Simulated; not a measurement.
# MgInF5, r2SCAN: a self-consistent calculation at fixed positions

Program: an electronic-structure code (development build), plane waves with its own PAW datasets. The cell is a known structure type with other elements put in, at an estimated volume. It was generated, and needn't be a real material.

## Input

Lengths are in Å, energies in eV and positions fractional. Keys for the starting density, mixing and convergence are left out.

```yaml
crystal:
  lattice:
    - [0.0, 0.0, 3.66493]
    - [3.759061, -3.166859, 1.832465]
    - [3.759061, 3.166859, -1.832465]
  atoms:
    - { symbol: Mg, position: [0.0, 0.0, 0.0] }
    - { symbol: In, position: [0.0, 0.5, 0.5] }
    - { symbol: F, position: [0.0, 0.74, 0.74] }
    - { symbol: F, position: [0.0, 0.26, 0.26] }
    - { symbol: F, position: [0.5, 0.5, 0.5] }
    - { symbol: F, position: [0.71, 0.79, 0.21] }
    - { symbol: F, position: [0.29, 0.21, 0.79] }
kpoints:
  mp_grid: { grid: [6, 4, 4], shift: [0.5, 0.0, 0.0] }
magnetization:
  spin_polarized: false
scf:
  occupations: { method: fermi_dirac }
  lower_state_search: "off"
hamiltonian:
  pseudopotentials: { kind: paw }
  xc: r2scan
basis:
  ecutwfc: 500
```

## Result

- Free energy: -11590.1993 eV per cell, -1655.7428 eV per atom (its zero depends on the PAW datasets)
- Energy extrapolated to zero smearing: -11590.1993 eV per cell
- Valence electrons: 58
- k-points at the start of the run: 30
- Spin: not polarised

Electrons near each atom are the smooth valence density's integral over a sphere (radii in Å: Mg 1.40, In 1.40, F 0.96). The spheres may overlap, only waves up to 11 Å⁻¹ are summed, and the values aren't ionic charges.

| Atom | Electrons |
|---|---|
| Mg 1 | 9.15 |
| In 2 | 13.93 |
| F 3 | 6.89 |
| F 4 | 6.89 |
| F 5 | 6.99 |
| F 6 | 6.86 |
| F 7 | 6.86 |

Long-wave Fourier components of the smooth valence density, as its integral over the cell times exp(-iG·r), in electrons:

| h k l | d, Å | Re | Im |
|---|---|---|---|
| 0 0 1 | 4.844 | -5.81 | 0.00 |
| 0 1 0 | 4.844 | -5.81 | 0.00 |
| 0 1 1 | 3.759 | 22.4 | 0.00 |
| 1 0 -1 | 3.294 | -7.39 | 0.00 |
| 1 1 0 | 3.294 | -7.39 | 0.00 |
| 1 1 -1 | 3.172 | 17.9 | 0.00 |
| 1 0 0 | 3.172 | 17.9 | 0.00 |
| 0 1 -1 | 3.167 | 22.2 | 0.00 |
| 1 0 -2 | 2.424 | -4.20 | 0.00 |
| 1 -1 -1 | 2.424 | -4.20 | 0.00 |
| 1 1 1 | 2.424 | -4.20 | 0.00 |
| 1 2 0 | 2.424 | -4.20 | 0.00 |
| 0 0 2 | 2.422 | -0.54 | 0.00 |
| 0 2 0 | 2.422 | -0.54 | 0.00 |

This state isn't known to be the ground state.
